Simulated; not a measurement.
# In2Nb2O8, PBEsol with spin-orbit coupling: a self-consistent calculation at fixed positions

Program: an electronic-structure code (development build), plane waves with its own PAW datasets. The cell matches entry 1524100 of the Crystallography Open Database, at 0.980 times its volume per atom.

## Input

Lengths are in Å, energies in eV and positions fractional. Keys for the starting density, mixing and convergence are left out.

```yaml
crystal:
  lattice:
    - [5.109271, 0.0, 0.0]
    - [0.0, 5.731938, 0.0]
    - [-0.094716, 0.0, 4.80192]
  atoms:
    - { symbol: In, position: [0.25, 0.3175, 0.5] }
    - { symbol: In, position: [0.75, 0.6825, 0.5] }
    - { symbol: Nb, position: [0.25, 0.8221, 0.0] }
    - { symbol: Nb, position: [0.75, 0.1779, 0.0] }
    - { symbol: O, position: [0.901, 0.382, 0.26] }
    - { symbol: O, position: [0.599, 0.382, 0.74] }
    - { symbol: O, position: [0.099, 0.618, 0.74] }
    - { symbol: O, position: [0.401, 0.618, 0.26] }
    - { symbol: O, position: [0.438, 0.102, 0.217] }
    - { symbol: O, position: [0.062, 0.102, 0.783] }
    - { symbol: O, position: [0.562, 0.898, 0.783] }
    - { symbol: O, position: [0.938, 0.898, 0.217] }
kpoints:
  mp_grid: { grid: [4, 3, 4], shift: [0.5, 0.0, 0.0] }
magnetization:
  noncollinear: true
  spin_orbit: true
scf:
  occupations: { method: fermi_dirac, width: 0.0455 }
hamiltonian:
  pseudopotentials: { kind: paw_fr }
  xc: pbesol
basis:
  ecutwfc: 420
```

## Result

- Free energy: -24541.2667 eV per cell, -2045.1056 eV per atom (its zero depends on the PAW datasets)
- Energy extrapolated to zero smearing: -24541.2667 eV per cell
- Valence electrons: 100
- k-points at the start of the run: 16
- Spin: spinor wavefunctions, with every site's spin moment under 0.01 μB

Electrons near each atom are the smooth valence density's integral over a sphere (radii in Å: In 1.40, Nb 1.40, O 0.95). The spheres may overlap, only waves up to 11 Å⁻¹ are summed, and the values aren't ionic charges.

| Atom | Electrons |
|---|---|
| In 1 | 11.71 |
| In 2 | 11.71 |
| Nb 3 | 12.24 |
| Nb 4 | 12.24 |
| O 5 | 5.76 |
| O 6 | 5.76 |
| O 7 | 5.76 |
| O 8 | 5.76 |
| O 9 | 5.77 |
| O 10 | 5.77 |
| O 11 | 5.77 |
| O 12 | 5.77 |

Long-wave Fourier components of the smooth valence density, as its integral over the cell times exp(-iG·r), in electrons:

| h k l | d, Å | Re | Im |
|---|---|---|---|
| 0 1 0 | 5.732 | 1.68 | 0.00 |
| 0 0 1 | 4.802 | 2.11 | 0.00 |
| 1 1 0 | 3.814 | 1.96 | 0.00 |
| 1 -1 0 | 3.814 | -1.96 | 0.00 |
| 0 1 1 | 3.681 | 18.3 | 0.00 |
| 0 1 -1 | 3.681 | 18.3 | 0.00 |
| 1 1 -1 | 3.008 | 24.4 | 0.00 |
| 1 -1 -1 | 3.008 | -24.4 | 0.00 |
| 1 1 1 | 2.965 | 23.8 | 0.00 |
| 1 -1 1 | 2.965 | -23.8 | 0.00 |
| 0 2 0 | 2.866 | -10.9 | 0.00 |
| 2 0 0 | 2.554 | -7.47 | 0.00 |
| 1 2 0 | 2.499 | 3.21 | 0.00 |
| 1 -2 0 | 2.499 | -3.21 | 0.00 |

This state isn't known to be the ground state.
